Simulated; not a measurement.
# FeC2N2P2, a composed functional: a self-consistent calculation at fixed positions

Program: an electronic-structure code (development build), plane waves with its own PAW datasets. The cell is a known structure type with other elements put in, at an estimated volume. It was generated, and needn't be a real material.

## Input

Lengths are in Å, energies in eV and positions fractional. Keys for the starting density, mixing and convergence are left out.

```yaml
crystal:
  lattice:
    - [0.0, 3.636034, 0.0]
    - [5.16449, -1.818017, 0.0]
    - [1.555031, 0.0, -5.788086]
  atoms:
    - { symbol: Fe, position: [0.0, 0.0, 0.0] }
    - { symbol: C, position: [0.75861, 0.51722, 0.778] }
    - { symbol: C, position: [0.24139, 0.48278, 0.222] }
    - { symbol: "N", position: [0.85963, 0.71926, 0.82342] }
    - { symbol: "N", position: [0.14037, 0.28074, 0.17658] }
    - { symbol: P, position: [0.6103, 0.2206, 0.7332] }
    - { symbol: P, position: [0.3897, 0.7794, 0.2668] }
kpoints:
  mp_grid: { grid: [5, 4, 3], shift: [0.5, 0.5, 0.0] }
magnetization:
  spin_polarized: false
scf:
  occupations: { method: fermi_dirac, width: 0.0924 }
  lower_state_search: "off"
hamiltonian:
  pseudopotentials: { kind: paw }
  xc: { exchange: b88, correlation: pbe }
basis:
  ecutwfc: 420
```

## Result

- Free energy: -7274.9888 eV per cell, -1039.2841 eV per atom (its zero depends on the PAW datasets)
- Energy extrapolated to zero smearing: -7274.9239 eV per cell
- Valence electrons: 44
- k-points at the start of the run: 30
- Spin: not polarised

Electrons near each atom are the smooth valence density's integral over a sphere (radii in Å: Fe 1.40, C 1.06, N 1.02, P 1.39). The spheres may overlap, only waves up to 11 Å⁻¹ are summed, and the values aren't ionic charges.

| Atom | Electrons |
|---|---|
| Fe 1 | 15.83 |
| C 2 | 5.01 |
| C 3 | 5.01 |
| N 4 | 5.38 |
| N 5 | 5.38 |
| P 6 | 4.95 |
| P 7 | 4.95 |

Long-wave Fourier components of the smooth valence density, as its integral over the cell times exp(-iG·r), in electrons:

| h k l | d, Å | Re | Im |
|---|---|---|---|
| 0 0 1 | 5.788 | 18.8 | 0.00 |
| 0 1 0 | 4.988 | 7.20 | 0.00 |
| 0 1 1 | 4.382 | 9.57 | 0.00 |
| 1 0 0 | 3.416 | 13.7 | 0.00 |
| 1 -1 0 | 3.416 | 13.7 | 0.00 |
| 0 1 -1 | 3.371 | 13.1 | 0.00 |
| 1 0 1 | 3.063 | 2.21 | 0.00 |
| 1 -1 -1 | 3.063 | 2.21 | 0.00 |
| 0 0 2 | 2.894 | 0.05 | 0.00 |
| 0 1 2 | 2.844 | 9.54 | 0.00 |
| 1 0 -1 | 2.834 | 23.6 | 0.00 |
| 1 -1 1 | 2.834 | 23.6 | 0.00 |
| 0 2 1 | 2.542 | 12.3 | 0.00 |
| 0 2 0 | 2.494 | 6.42 | 0.00 |

This state isn't known to be the ground state.
